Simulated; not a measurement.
# Rh3Cd, a composed functional: a self-consistent calculation at fixed positions

Program: an electronic-structure code (development build), plane waves with its own PAW datasets. The cell is a known structure type with other elements put in, then strained and with its atoms displaced. It was generated, and needn't be a real material.

## Input

Lengths are in Å, energies in eV and positions fractional. Keys for the starting density, mixing and convergence are left out.

```yaml
crystal:
  lattice:
    - [3.989823, -0.001964, -0.027225]
    - [-0.001964, 4.024896, -0.004586]
    - [-0.027225, -0.004586, 4.076538]
  atoms:
    - { symbol: Rh, position: [0.945261, 0.599588, 0.485874] }
    - { symbol: Rh, position: [0.491605, 0.003373, 0.606924] }
    - { symbol: Rh, position: [0.482535, 0.466155, 0.083247] }
    - { symbol: Cd, position: [0.016492, 0.948793, 0.05518] }
kpoints:
  mp_grid: { grid: [3, 3, 3], shift: [0, 0, 0] }
magnetization:
  spin_polarized: false
scf:
  occupations: { method: fermi_dirac }
hamiltonian:
  pseudopotentials: { kind: paw }
  xc:
    exchange: pbe
    correlation: pbe
    exx: { coeff: 0.17, omega: 0.177 }
basis:
  ecutwfc: 420
```

## Result

The hybrid ran on the mesh above. Its free energy and density were then corrected to a 5×5×5 mesh, by adding the change that a PBE run showed between the two meshes.

- Free energy: -27466.9706 eV per cell, -6866.7427 eV per atom (its zero depends on the PAW datasets)
- Valence electrons: 71
- k-points at the start of the run: 14
- Spin: not polarised

Electrons near each atom are the smooth valence density's integral over a sphere (radii in Å: Rh 1.40, Cd 1.40). The spheres may overlap, only waves up to 11 Å⁻¹ are summed, and the values aren't ionic charges.

| Atom | Electrons |
|---|---|
| Rh 1 | 16.43 |
| Rh 2 | 16.20 |
| Rh 3 | 16.19 |
| Cd 4 | 19.19 |

Long-wave Fourier components of the smooth valence density, as its integral over the cell times exp(-iG·r), in electrons:

| h k l | d, Å | Re | Im |
|---|---|---|---|
| 0 0 1 | 4.076 | 2.99 | -4.96 |
| 0 1 0 | 4.025 | 4.74 | 9.61 |
| 1 0 0 | 3.990 | 2.04 | 0.63 |
| 1 0 -1 | 2.871 | 2.09 | 1.28 |
| 0 1 -1 | 2.867 | 2.17 | -11.8 |
| 0 1 1 | 2.861 | 4.16 | 4.12 |
| 1 -1 0 | 2.835 | 6.00 | -15.6 |
| 1 0 1 | 2.832 | 1.34 | -11.8 |
| 1 1 0 | 2.832 | 2.33 | 8.55 |
| 1 1 -1 | 2.338 | 28.7 | 14.4 |
| 1 -1 -1 | 2.336 | 29.8 | 14.5 |
| 1 -1 1 | 2.319 | 25.1 | -9.87 |
| 1 1 1 | 2.314 | 33.3 | -9.46 |
| 0 0 2 | 2.038 | 19.0 | -17.5 |

This state isn't known to be the ground state.
